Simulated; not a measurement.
# Nb4Cr4N4, r2SCAN: a self-consistent calculation at fixed positions

Program: an electronic-structure code (development build), plane waves with its own PAW datasets. The cell is a slab in vacuum. It was generated, and needn't be a real material.

## Input

Lengths are in Å, energies in eV and positions fractional. Keys for the starting density, mixing and convergence are left out.

```yaml
crystal:
  lattice:
    - [4.130574, 0.0, 0.0]
    - [-0.116335, -4.334533, 0.0]
    - [0.0, 0.0, 22.81822796]
  atoms:
    - { symbol: Nb, position: [0.481777, 0.038012, 0.3915807] }
    - { symbol: Nb, position: [0.957459, 0.497504, 0.39551689] }
    - { symbol: Nb, position: [0.844987, 0.980113, 0.6067292] }
    - { symbol: Nb, position: [0.337218, 0.487129, 0.60255778] }
    - { symbol: Cr, position: [0.921559, 0.001682, 0.47918113] }
    - { symbol: Cr, position: [0.412134, 0.485264, 0.47205337] }
    - { symbol: Cr, position: [0.387442, 0.001896, 0.53101447] }
    - { symbol: Cr, position: [0.883144, 0.497927, 0.52904333] }
    - { symbol: "N", position: [0.990193, 0.980894, 0.38559699] }
    - { symbol: "N", position: [0.45614, 0.513474, 0.37250921] }
    - { symbol: "N", position: [0.345415, 0.97195, 0.61862712] }
    - { symbol: "N", position: [0.85877, 0.479189, 0.62749079] }
kpoints:
  mp_grid: { grid: [4, 4, 1], shift: [0.5, 0.0, 0.0] }
magnetization:
  spin_polarized: false
scf:
  occupations: { method: fermi_dirac, width: 0.0566 }
  lower_state_search: "off"
hamiltonian:
  pseudopotentials: { kind: paw }
  xc: r2scan
efield:
  axis: 3
  dipole_correction: true
basis:
  ecutwfc: 500
```

## Result

- Free energy: -33330.1857 eV per cell, -2777.5155 eV per atom (its zero depends on the PAW datasets)
- Energy extrapolated to zero smearing: -33330.1621 eV per cell
- Valence electrons: 128
- k-points at the start of the run: 8
- Spin: not polarised

Electrons near each atom are the smooth valence density's integral over a sphere (radii in Å: Nb 1.40, Cr 1.40, N 1.02). The spheres may overlap, only waves up to 11 Å⁻¹ are summed, and the values aren't ionic charges.

| Atom | Electrons |
|---|---|
| Nb 1 | 11.68 |
| Nb 2 | 11.67 |
| Nb 3 | 11.70 |
| Nb 4 | 11.73 |
| Cr 5 | 13.88 |
| Cr 6 | 13.79 |
| Cr 7 | 14.08 |
| Cr 8 | 13.91 |
| N 9 | 5.08 |
| N 10 | 4.98 |
| N 11 | 5.11 |
| N 12 | 4.97 |

Long-wave Fourier components of the smooth valence density, as the integral over the cell of the density times exp(-iG·r), in electrons:

| h k l | d, Å | Re | Im |
|---|---|---|---|
| 0 0 1 | 22.818 | -109 | 0.84 |
| 0 0 2 | 11.409 | 63.8 | -1.71 |
| 0 0 3 | 7.606 | -14.3 | 2.53 |
| 0 0 4 | 5.705 | -16.8 | -3.15 |
| 0 0 5 | 4.564 | 20.1 | 3.40 |
| 0 1 0 | 4.335 | -0.38 | -2.36 |
| 0 1 1 | 4.258 | -1.28 | 3.04 |
| 0 1 -1 | 4.258 | 1.45 | 1.30 |
| 1 0 0 | 4.129 | 0.66 | -0.34 |
| 1 0 1 | 4.063 | -0.94 | 1.72 |
| 1 0 -1 | 4.063 | -0.65 | -0.93 |
| 0 1 2 | 4.052 | 2.68 | -3.12 |
| 0 1 -2 | 4.052 | -1.74 | -0.24 |
| 1 0 2 | 3.883 | 0.90 | -1.80 |

This state isn't known to be the ground state. Spin polarisation was switched off, and a magnetic state may lie much lower.
